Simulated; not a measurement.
# HgS4Cd, PBE: a self-consistent calculation at fixed positions

Program: an electronic-structure code (development build), plane waves with its own PAW datasets. The cell is a slab in vacuum. It was generated, and needn't be a real material.

## Input

Lengths are in Å, energies in eV and positions fractional. Keys for the starting density, mixing and convergence are left out.

```yaml
crystal:
  lattice:
    - [4.387755, 0.0, 0.0]
    - [2.025013, 8.089988, 0.0]
    - [0.0, 0.0, 23.02419801]
  atoms:
    - { symbol: Hg, position: [0.610749, 0.994565, 0.63014621] }
    - { symbol: S, position: [0.379465, 0.023871, 0.36917681] }
    - { symbol: S, position: [0.159616, 0.273514, 0.62685375] }
    - { symbol: S, position: [0.852589, 0.995443, 0.53781628] }
    - { symbol: S, position: [0.463561, 0.715709, 0.63082319] }
    - { symbol: Cd, position: [0.584761, 0.493893, 0.45592867] }
kpoints:
  mp_grid: { grid: [4, 3, 1], shift: [0.0, 0.0, 0.0] }
magnetization:
  spin_polarized: false
scf:
  occupations: { method: fermi_dirac }
  lower_state_search: "off"
hamiltonian:
  pseudopotentials: { kind: paw }
  xc: pbe
efield:
  axis: 3
  dipole_correction: true
  amplitude: -0.088
basis:
  ecutwfc: 420
```

## Result

- Free energy: -25666.2103 eV per cell, -4277.7017 eV per atom (its zero depends on the PAW datasets)
- Energy extrapolated to zero smearing: -25665.8545 eV per cell
- Valence electrons: 64
- k-points at the start of the run: 7
- Spin: not polarised

Electrons near each atom are the smooth valence density's integral over a sphere (radii in Å: Hg 1.40, S 1.32, Cd 1.40). The spheres may overlap, only waves up to 11 Å⁻¹ are summed, and the values aren't ionic charges.

| Atom | Electrons |
|---|---|
| Hg 1 | 18.51 |
| S 2 | 4.72 |
| S 3 | 4.83 |
| S 4 | 4.94 |
| S 5 | 4.87 |
| Cd 6 | 18.47 |

Long-wave Fourier components of the smooth valence density, as its integral over the cell times exp(-iG·r), in electrons:

| h k l | d, Å | Re | Im |
|---|---|---|---|
| 0 0 1 | 23.024 | -50.5 | 14.7 |
| 0 0 2 | 11.512 | 19.2 | -17.4 |
| 0 1 0 | 8.090 | 8.59 | -0.80 |
| 0 0 3 | 7.675 | 9.80 | 5.13 |
| 0 1 1 | 7.633 | -3.48 | 15.1 |
| 0 1 -1 | 7.633 | -0.85 | -13.6 |
| 0 1 2 | 6.619 | -10.5 | -23.4 |
| 0 1 -2 | 6.619 | -13.9 | 22.0 |
| 0 0 4 | 5.756 | -20.7 | 14.2 |
| 0 1 3 | 5.568 | 22.6 | 23.2 |
| 0 1 -3 | 5.568 | 24.8 | -22.3 |
| 0 1 4 | 4.690 | -23.5 | -17.0 |
| 0 1 -4 | 4.690 | -23.7 | 16.9 |
| 0 0 5 | 4.605 | 12.3 | -28.4 |

This state isn't known to be the ground state.
